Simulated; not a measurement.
# SeSb2N2, a composed functional: a self-consistent calculation at fixed positions

Program: an electronic-structure code (development build), plane waves with its own PAW datasets. The cell is a known structure type with other elements put in, at an estimated volume. It was generated, and needn't be a real material.

## Input

Lengths are in Å, energies in eV and positions fractional. Keys for the starting density, mixing and convergence are left out.

```yaml
crystal:
  lattice:
    - [0.0, 3.789127, 0.0]
    - [3.789127, 0.0, 0.0]
    - [1.894564, 1.894564, -5.946622]
  atoms:
    - { symbol: Se, position: [0.0, 0.0, 0.0] }
    - { symbol: Sb, position: [0.353, 0.353, 0.294] }
    - { symbol: Sb, position: [0.647, 0.647, 0.706] }
    - { symbol: "N", position: [0.5, 0.0, 0.0] }
    - { symbol: "N", position: [0.0, 0.5, 0.0] }
kpoints:
  mp_grid: { grid: [5, 5, 3], shift: [0.5, 0.5, 0.5] }
magnetization:
  spin_polarized: false
scf:
  occupations: { method: fermi_dirac }
  lower_state_search: "off"
hamiltonian:
  pseudopotentials: { kind: paw }
  xc: { exchange: r2scan, correlation: pbe }
basis:
  ecutwfc: 500
```

## Result

- Free energy: -19237.1250 eV per cell, -3847.4250 eV per atom (its zero depends on the PAW datasets)
- Energy extrapolated to zero smearing: -19237.0908 eV per cell
- Valence electrons: 56
- k-points at the start of the run: 24
- Spin: not polarised

Electrons near each atom are the smooth valence density's integral over a sphere (radii in Å: Se 1.40, Sb 1.40, N 1.02). The spheres may overlap, only waves up to 11 Å⁻¹ are summed, and the values aren't ionic charges.

| Atom | Electrons |
|---|---|
| Se 1 | 16.13 |
| Sb 2 | 12.81 |
| Sb 3 | 12.81 |
| N 4 | 4.97 |
| N 5 | 4.97 |

Long-wave Fourier components of the smooth valence density, as its integral over the cell times exp(-iG·r), in electrons:

| h k l | d, Å | Re | Im |
|---|---|---|---|
| 0 0 1 | 5.947 | 16.2 | 0.00 |
| 0 1 0 | 3.610 | -0.16 | 0.00 |
| 0 1 1 | 3.610 | -0.16 | 0.00 |
| 1 0 0 | 3.610 | -0.16 | 0.00 |
| 1 0 1 | 3.610 | -0.16 | 0.00 |
| 0 0 2 | 2.973 | 2.52 | 0.00 |
| 0 1 2 | 2.739 | 25.2 | 0.00 |
| 0 1 -1 | 2.739 | 25.2 | 0.00 |
| 1 0 2 | 2.739 | 25.2 | 0.00 |
| 1 0 -1 | 2.739 | 25.2 | 0.00 |
| 1 -1 0 | 2.679 | 19.8 | 0.00 |
| 1 1 1 | 2.679 | 19.8 | 0.00 |
| 1 -1 1 | 2.443 | -0.19 | 0.00 |
| 1 -1 -1 | 2.443 | -0.19 | 0.00 |

This state isn't known to be the ground state.
